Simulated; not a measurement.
# Pt5BiV, LDA with spin-orbit coupling: a self-consistent calculation at fixed positions

Program: an electronic-structure code (development build), plane waves with its own PAW datasets. The cell is a known structure type with other elements put in, at an estimated volume. It was generated, and needn't be a real material.

## Input

Lengths are in Å, energies in eV and positions fractional. Keys for the starting density, mixing and convergence are left out.

```yaml
crystal:
  lattice:
    - [4.018223, 0.0, 0.0]
    - [0.0, 4.018223, 0.0]
    - [0.0, 0.0, 7.249628]
  atoms:
    - { symbol: Pt, position: [0.0, 0.5, 0.27938] }
    - { symbol: Pt, position: [0.5, 0.0, 0.27938] }
    - { symbol: Pt, position: [0.0, 0.5, 0.72062] }
    - { symbol: Pt, position: [0.5, 0.0, 0.72062] }
    - { symbol: Pt, position: [0.0, 0.0, 0.0] }
    - { symbol: Bi, position: [0.0, 0.0, 0.5] }
    - { symbol: V, position: [0.5, 0.5, 0.0], spin: 2, spin_axis: [0.4204, 0.66948, 0.61242] }
kpoints:
  mp_grid: { grid: [5, 5, 3], shift: [0.5, 0.5, 0.5] }
magnetization:
  noncollinear: true
  spin_orbit: true
scf:
  occupations: { method: cold, width: 0.0658 }
hamiltonian:
  pseudopotentials: { kind: paw_fr }
  xc: lda
basis:
  ecutwfc: 420
```

## Result

- Free energy: -76376.7880 eV per cell, -10910.9697 eV per atom (its zero depends on the PAW datasets)
- Energy extrapolated to zero smearing: -76376.7878 eV per cell
- Valence electrons: 118
- k-points at the start of the run: 38
- Spin: spinor wavefunctions
- Total spin moment of the cell: about (1.3, 1.3, 0.0) μB

Electrons near each atom are the smooth valence density's integral over a sphere (radii in Å: Pt 1.40, Bi 1.40, V 1.40). The spheres may overlap, only waves up to 11 Å⁻¹ are summed, and the values aren't ionic charges. The spin moments are the program's own, under a smooth weight round each atom that overlaps its neighbours', so an atom can show some of a neighbour's spin and they needn't add up to the total.

| Atom | Electrons | Spin moment (x, y, z), μB |
|---|---|---|
| Pt 1 | 17.15 | 0.01, 0.00, 0.00 |
| Pt 2 | 17.15 | 0.00, 0.01, 0.00 |
| Pt 3 | 17.15 | 0.01, 0.00, 0.00 |
| Pt 4 | 17.15 | 0.00, 0.01, 0.00 |
| Pt 5 | 16.96 | 0.03, 0.03, 0.00 |
| Bi 6 | 13.62 | 0.00, 0.00, 0.00 |
| V 7 | 11.96 | 1.03, 1.03, 0.00 |

Long-wave Fourier components of the smooth valence density, as its integral over the cell times exp(-iG·r), in electrons:

| h k l | d, Å | Re | Im |
|---|---|---|---|
| 0 0 1 | 7.250 | 3.05 | 0.00 |
| 0 1 0 | 4.018 | 13.6 | 0.00 |
| 1 0 0 | 4.018 | 13.6 | 0.00 |
| 0 0 2 | 3.625 | -15.6 | 0.00 |
| 0 1 1 | 3.514 | -5.99 | 0.00 |
| 0 1 -1 | 3.514 | -5.99 | 0.00 |
| 1 0 1 | 3.514 | -5.99 | 0.00 |
| 1 0 -1 | 3.514 | -5.99 | 0.00 |
| 1 1 0 | 2.841 | -15.5 | 0.00 |
| 1 -1 0 | 2.841 | -15.5 | 0.00 |
| 0 1 2 | 2.692 | 9.04 | 0.00 |
| 0 1 -2 | 2.692 | 9.04 | 0.00 |
| 1 0 2 | 2.692 | 9.04 | 0.00 |
| 1 0 -2 | 2.692 | 9.04 | 0.00 |

This state isn't known to be the ground state.
